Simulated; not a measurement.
# Na4As4S2, a composed functional: a self-consistent calculation at fixed positions

Program: an electronic-structure code (development build), plane waves with its own PAW datasets. The cell is a known structure type with other elements put in, at an estimated volume. It was generated, and needn't be a real material.

## Input

Lengths are in Å, energies in eV and positions fractional. Keys for the starting density, mixing and convergence are left out.

```yaml
crystal:
  lattice:
    - [6.241466, 0.0, 0.0]
    - [3.120733, -6.550398, 0.0]
    - [0.0, 0.0, -5.427756]
  atoms:
    - { symbol: Na, position: [0.40888, 0.18224, 0.75] }
    - { symbol: Na, position: [0.59112, 0.81776, 0.25] }
    - { symbol: Na, position: [0.79154, 0.41692, 0.75] }
    - { symbol: Na, position: [0.20846, 0.58308, 0.25] }
    - { symbol: As, position: [0.28591, 0.79504, 0.75] }
    - { symbol: As, position: [0.71409, 0.20496, 0.25] }
    - { symbol: As, position: [0.08095, 0.20496, 0.25] }
    - { symbol: As, position: [0.91905, 0.79504, 0.75] }
    - { symbol: S, position: [0.0, 0.0, 0.0] }
    - { symbol: S, position: [0.0, 0.0, 0.5] }
kpoints:
  mp_grid: { grid: [2, 2, 2], shift: [0, 0, 0] }
magnetization:
  spin_polarized: false
scf:
  occupations: { method: fermi_dirac, width: 0.049 }
hamiltonian:
  pseudopotentials: { kind: paw }
  xc:
    exchange: pbe
    correlation: pbe
    exx: { coeff: 0.245, omega: 0.114 }
basis:
  ecutwfc: 420
```

## Result

The hybrid ran on the mesh above. Its free energy and density were then corrected to a 3×3×4 mesh, by adding the change that a PBE run showed between the two meshes.

- Free energy: -27176.3633 eV per cell, -2717.6363 eV per atom (its zero depends on the PAW datasets)
- Valence electrons: 108
- k-points at the start of the run: 6
- Spin: not polarised

Electrons near each atom are the smooth valence density's integral over a sphere (radii in Å: Na 1.40, As 1.40, S 1.32). The spheres may overlap, only waves up to 11 Å⁻¹ are summed, and the values aren't ionic charges.

| Atom | Electrons |
|---|---|
| Na 1 | 8.19 |
| Na 2 | 8.19 |
| Na 3 | 8.25 |
| Na 4 | 8.25 |
| As 5 | 14.51 |
| As 6 | 14.51 |
| As 7 | 14.51 |
| As 8 | 14.51 |
| S 9 | 5.95 |
| S 10 | 5.95 |

Long-wave Fourier components of the smooth valence density, as its integral over the cell times exp(-iG·r), in electrons:

| h k l | d, Å | Re | Im |
|---|---|---|---|
| 0 1 0 | 6.550 | 17.8 | 0.00 |
| 1 0 0 | 5.635 | 17.5 | 0.00 |
| 1 1 0 | 5.635 | 17.5 | 0.00 |
| 0 1 1 | 4.179 | -25.1 | 0.00 |
| 0 1 -1 | 4.179 | 25.1 | 0.00 |
| 1 0 1 | 3.909 | 5.06 | 0.00 |
| 1 0 -1 | 3.909 | -5.06 | 0.00 |
| 1 1 1 | 3.909 | -5.06 | 0.00 |
| 1 1 -1 | 3.909 | 5.06 | 0.00 |
| 1 2 0 | 3.578 | -7.57 | 0.00 |
| 1 -1 0 | 3.578 | -7.57 | 0.00 |
| 0 2 0 | 3.275 | -32.0 | 0.00 |
| 2 1 0 | 3.121 | 4.61 | 0.00 |
| 1 2 1 | 2.987 | -37.6 | 0.00 |

This state isn't known to be the ground state.
